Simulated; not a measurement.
# Sb2Au2Gd2, r2SCAN: a self-consistent calculation at fixed positions

Program: an electronic-structure code (development build), plane waves with its own PAW datasets. The cell is a known structure type with other elements put in, at an estimated volume. It was generated, and needn't be a real material.

## Input

Lengths are in Å, energies in eV and positions fractional. Keys for the starting density, mixing and convergence are left out.

```yaml
crystal:
  lattice:
    - [2.329416, 4.034664, 0.0]
    - [-2.329416, 4.034664, 0.0]
    - [0.0, 0.0, 8.467518]
  atoms:
    - { symbol: Sb, position: [0.3333, 0.3334, 0.25] }
    - { symbol: Sb, position: [0.6666, 0.6667, 0.75] }
    - { symbol: Au, position: [0.3333, 0.3334, 0.75] }
    - { symbol: Au, position: [0.6666, 0.6667, 0.25] }
    - { symbol: Gd, position: [0.0, 0.0, 0.0] }
    - { symbol: Gd, position: [0.0, 0.0, 0.5] }
kpoints:
  mp_grid: { grid: [5, 5, 2], shift: [0.0, 0.0, 0.0] }
magnetization:
  spin_polarized: false
scf:
  occupations: { method: fermi_dirac }
  lower_state_search: standard
hamiltonian:
  pseudopotentials: { kind: paw }
  xc: r2scan
basis:
  ecutwfc: 500
```

## Result

- Free energy: -58007.7187 eV per cell, -9667.9531 eV per atom (its zero depends on the PAW datasets)
- Energy extrapolated to zero smearing: -58007.6128 eV per cell
- Valence electrons: 104
- k-points at the start of the run: 26 (the crystal's symmetry wasn't imposed)
- Spin: not polarised

Electrons near each atom are the smooth valence density's integral over a sphere (radii in Å: Sb 1.40, Au 1.40, Gd 1.40). The spheres may overlap, only waves up to 11 Å⁻¹ are summed, and the values aren't ionic charges.

| Atom | Electrons |
|---|---|
| Sb 1 | 13.27 |
| Sb 2 | 13.27 |
| Au 3 | 17.97 |
| Au 4 | 17.97 |
| Gd 5 | 15.75 |
| Gd 6 | 15.75 |

Long-wave Fourier components of the smooth valence density, as the integral over the cell of the density times exp(-iG·r), in electrons:

| h k l | d, Å | Re | Im |
|---|---|---|---|
| 0 0 2 | 4.234 | -25.4 | 0.00 |
| 0 1 0 | 4.035 | 0.40 | 0.01 |
| 1 0 0 | 4.035 | 0.40 | -0.01 |
| 1 1 0 | 4.035 | 0.41 | 0.00 |
| 0 1 1 | 3.642 | 5.71 | 0.00 |
| 0 1 -1 | 3.642 | -5.71 | 0.00 |
| 1 0 1 | 3.642 | 5.71 | 0.00 |
| 1 0 -1 | 3.642 | -5.71 | 0.00 |
| 1 1 1 | 3.642 | -5.71 | 0.00 |
| 1 1 -1 | 3.642 | 5.71 | 0.00 |
| 0 1 2 | 2.921 | 40.8 | -0.01 |
| 0 1 -2 | 2.921 | 40.8 | -0.01 |
| 1 0 2 | 2.921 | 40.8 | 0.01 |
| 1 0 -2 | 2.921 | 40.8 | 0.01 |

This state isn't known to be the ground state. Spin polarisation was switched off, and a magnetic state may lie much lower.
